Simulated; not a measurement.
# Eu8Ge4, a composed functional: a self-consistent calculation at fixed positions

Program: an electronic-structure code (development build), plane waves with its own PAW datasets. The cell is a slab in vacuum. It was generated, and needn't be a real material.

## Input

Lengths are in Å, energies in eV and positions fractional. Keys for the starting density, mixing and convergence are left out.

```yaml
crystal:
  lattice:
    - [9.174374, 0.0, 0.0]
    - [-2.798419, -10.119962, 0.0]
    - [0.0, 0.0, 16.264619]
  atoms:
    - { symbol: Eu, position: [0.92941, 0.738251, 0.070371] }
    - { symbol: Eu, position: [0.242444, 0.335363, 0.199492] }
    - { symbol: Eu, position: [0.337927, 0.936938, 0.183664] }
    - { symbol: Eu, position: [0.963594, 0.372807, 0.046847] }
    - { symbol: Ge, position: [0.990431, 0.571374, 0.216121] }
    - { symbol: Ge, position: [0.046964, 0.085279, 0.221382] }
    - { symbol: Ge, position: [0.565779, 0.195984, 0.155197] }
    - { symbol: Ge, position: [0.549454, 0.716038, 0.157627] }
    - { symbol: Eu, position: [0.101192, 0.09166, 0.004437] }
    - { symbol: Eu, position: [0.265288, 0.630918, 0.085196] }
    - { symbol: Eu, position: [0.585297, 0.474959, 0.065091] }
    - { symbol: Eu, position: [0.740372, 0.002051, 0.122577] }
kpoints:
  mp_grid: { grid: [2, 2, 1], shift: [0.5, 0.5, 0.0] }
magnetization:
  spin_polarized: false
scf:
  occupations: { method: fermi_dirac }
  lower_state_search: "off"
hamiltonian:
  pseudopotentials: { kind: paw }
  xc:
    exchange: { pbe: { weight: 1.0, kappa: 1.181, mu: 0.1387 } }
    correlation: lda
basis:
  ecutwfc: 420
```

## Result

- Free energy: -87085.0343 eV per cell, -7257.0862 eV per atom (its zero depends on the PAW datasets)
- Energy extrapolated to zero smearing: -87081.6450 eV per cell
- Valence electrons: 192
- k-points at the start of the run: 2
- Spin: not polarised

Electrons near each atom are the smooth valence density's integral over a sphere (radii in Å: Eu 1.40, Ge 1.40). The spheres may overlap, only waves up to 11 Å⁻¹ are summed, and the values aren't ionic charges.

| Atom | Electrons |
|---|---|
| Eu 1 | 14.75 |
| Eu 2 | 14.75 |
| Eu 3 | 14.69 |
| Eu 4 | 14.73 |
| Ge 5 | 12.58 |
| Ge 6 | 12.72 |
| Ge 7 | 12.73 |
| Ge 8 | 12.82 |
| Eu 9 | 14.72 |
| Eu 10 | 14.84 |
| Eu 11 | 14.74 |
| Eu 12 | 14.74 |

Long-wave Fourier components of the smooth valence density, as its integral over the cell times exp(-iG·r), in electrons:

| h k l | d, Å | Re | Im |
|---|---|---|---|
| 0 0 1 | 16.265 | 121 | -120 |
| 0 1 0 | 10.120 | -1.96 | -3.30 |
| 1 0 0 | 8.842 | 19.8 | -13.3 |
| 0 1 1 | 8.592 | -6.55 | -1.77 |
| 0 1 -1 | 8.592 | -6.68 | 3.08 |
| 0 0 2 | 8.132 | -1.14 | -117 |
| 1 0 1 | 7.769 | 1.32 | -2.58 |
| 1 0 -1 | 7.769 | 25.1 | 1.96 |
| 1 -1 0 | 7.762 | 7.48 | 8.06 |
| 1 -1 1 | 7.005 | 13.1 | 6.89 |
| 1 -1 -1 | 7.005 | -0.61 | 3.07 |
| 0 1 2 | 6.339 | -4.92 | 7.33 |
| 0 1 -2 | 6.339 | -23.6 | -1.40 |
| 1 0 2 | 5.986 | 15.4 | 25.5 |

This state isn't known to be the ground state.
